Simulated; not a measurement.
# Mg2Si2O6Cl, r2SCAN: a self-consistent calculation at fixed positions

Program: an electronic-structure code (development build), plane waves with its own PAW datasets. The cell is a crystal's, with a point defect. It was generated, and needn't be a real material.

## Input

Lengths are in Å, energies in eV and positions fractional. Keys for the starting density, mixing and convergence are left out.

```yaml
crystal:
  lattice:
    - [2.594394, 4.477934, -0.025228]
    - [-2.647197, 4.50842, -0.002606]
    - [-2.650584, 1.498055, 4.841564]
  atoms:
    - { symbol: Mg, position: [0.357414, 0.277277, 0.083158] }
    - { symbol: Mg, position: [0.644088, 0.720578, 0.915767] }
    - { symbol: Si, position: [0.154663, 0.688429, 0.463191] }
    - { symbol: Si, position: [0.861611, 0.298916, 0.547983] }
    - { symbol: O, position: [0.550231, 0.230787, 0.726415] }
    - { symbol: O, position: [0.198466, 0.843982, 0.723604] }
    - { symbol: O, position: [0.961604, 0.47411, 0.726206] }
    - { symbol: O, position: [0.438078, 0.776558, 0.271987] }
    - { symbol: O, position: [0.801601, 0.157989, 0.282585] }
    - { symbol: O, position: [0.038114, 0.530448, 0.251348] }
    - { symbol: Cl, position: [0.104492, 0.918958, 0.981497] }
kpoints:
  mp_grid: { grid: [4, 5, 4], shift: [0.0, 0.5, 0.5] }
magnetization:
  spin_polarized: false
scf:
  occupations: { method: cold, width: 0.0288 }
  lower_state_search: "off"
hamiltonian:
  pseudopotentials: { kind: paw }
  xc: r2scan
basis:
  ecutwfc: 500
```

## Result

- Free energy: -9624.3633 eV per cell, -874.9421 eV per atom (its zero depends on the PAW datasets)
- Energy extrapolated to zero smearing: -9624.3631 eV per cell
- Valence electrons: 71
- k-points at the start of the run: 40
- Spin: not polarised

Electrons near each atom are the smooth valence density's integral over a sphere (radii in Å: Mg 1.40, Si 1.40, O 0.95, Cl 1.28). The spheres may overlap, only waves up to 11 Å⁻¹ are summed, and the values aren't ionic charges.

| Atom | Electrons |
|---|---|
| Mg 1 | 9.11 |
| Mg 2 | 9.09 |
| Si 3 | 4.13 |
| Si 4 | 4.42 |
| O 5 | 5.72 |
| O 6 | 5.91 |
| O 7 | 5.78 |
| O 8 | 5.77 |
| O 9 | 5.72 |
| O 10 | 5.75 |
| Cl 11 | 7.17 |

Long-wave Fourier components of the smooth valence density, as its integral over the cell times exp(-iG·r), in electrons:

| h k l | d, Å | Re | Im |
|---|---|---|---|
| 0 0 1 | 4.835 | 11.0 | 0.72 |
| 0 1 1 | 4.347 | -1.02 | 3.00 |
| 1 1 0 | 4.299 | -1.06 | -0.68 |
| 1 0 0 | 4.289 | -0.11 | -3.33 |
| 0 1 0 | 3.847 | -2.76 | 2.10 |
| 1 0 -1 | 3.845 | -3.66 | -3.28 |
| 1 1 1 | 3.809 | -3.92 | -0.10 |
| 0 1 2 | 2.842 | -8.82 | 3.45 |
| 1 1 -1 | 2.830 | -9.42 | -0.56 |
| 1 0 1 | 2.810 | -8.09 | -1.96 |
| 1 -1 -1 | 2.621 | 3.30 | -3.46 |
| 1 2 1 | 2.614 | 4.72 | 1.38 |
| 2 1 0 | 2.587 | 5.88 | -2.22 |
| 1 0 -2 | 2.451 | 5.42 | -0.79 |

This state isn't known to be the ground state.
